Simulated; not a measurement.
# PbVO3, PBE: a self-consistent calculation at fixed positions

Program: an electronic-structure code (development build), plane waves with its own PAW datasets. The cell is strained, with displaced atoms. It was generated, and needn't be a real material.

## Input

Lengths are in Å, energies in eV and positions fractional. Keys for the starting density, mixing and convergence are left out.

```yaml
crystal:
  lattice:
    - [3.773843, 0.000196, 0.068856]
    - [0.000196, 3.948923, 0.04656]
    - [0.084183, 0.056924, 4.433731]
  atoms:
    - { symbol: Pb, position: [0.990183, 0.995136, 0.999155] }
    - { symbol: V, position: [0.503773, 0.479293, 0.591613] }
    - { symbol: O, position: [0.505541, 0.491927, 0.178157] }
    - { symbol: O, position: [0.524892, 0.018262, 0.691232] }
    - { symbol: O, position: [0.984576, 0.491726, 0.682021] }
kpoints:
  mp_grid: { grid: [5, 5, 4], shift: [0.5, 0.5, 0.0] }
magnetization:
  spin_polarized: false
scf:
  occupations: { method: fermi_dirac, width: 0.0111 }
  lower_state_search: "off"
hamiltonian:
  pseudopotentials: { kind: paw }
  xc: pbe
basis:
  ecutwfc: 420
```

## Result

- Free energy: -16522.3445 eV per cell, -3304.4689 eV per atom (its zero depends on the PAW datasets)
- Energy extrapolated to zero smearing: -16522.3435 eV per cell
- Valence electrons: 45
- k-points at the start of the run: 51
- Spin: not polarised

Electrons near each atom are the smooth valence density's integral over a sphere (radii in Å: Pb 1.40, V 1.40, O 0.95). The spheres may overlap, only waves up to 11 Å⁻¹ are summed, and the values aren't ionic charges.

| Atom | Electrons |
|---|---|
| Pb 1 | 11.94 |
| V 2 | 13.13 |
| O 3 | 5.59 |
| O 4 | 5.71 |
| O 5 | 5.72 |

Long-wave Fourier components of the smooth valence density, as the integral over the cell of the density times exp(-iG·r), in electrons:

| h k l | d, Å | Re | Im |
|---|---|---|---|
| 0 0 1 | 4.431 | -0.27 | 10.5 |
| 0 1 0 | 3.948 | -5.29 | -2.09 |
| 1 0 0 | 3.772 | -5.32 | 2.22 |
| 0 1 1 | 2.984 | 13.6 | 1.02 |
| 1 0 1 | 2.926 | 10.9 | -0.58 |
| 0 1 -1 | 2.912 | 11.2 | 1.59 |
| 1 0 -1 | 2.821 | 12.5 | 0.38 |
| 1 -1 0 | 2.728 | 10.0 | -1.39 |
| 1 1 0 | 2.726 | 10.3 | 2.01 |
| 1 1 1 | 2.369 | 3.58 | -6.56 |
| 1 -1 1 | 2.333 | 4.65 | -5.49 |
| 1 -1 -1 | 2.313 | 3.99 | 7.25 |
| 1 1 -1 | 2.278 | 4.81 | 5.85 |
| 0 0 2 | 2.215 | 0.73 | -13.4 |

This state isn't known to be the ground state.
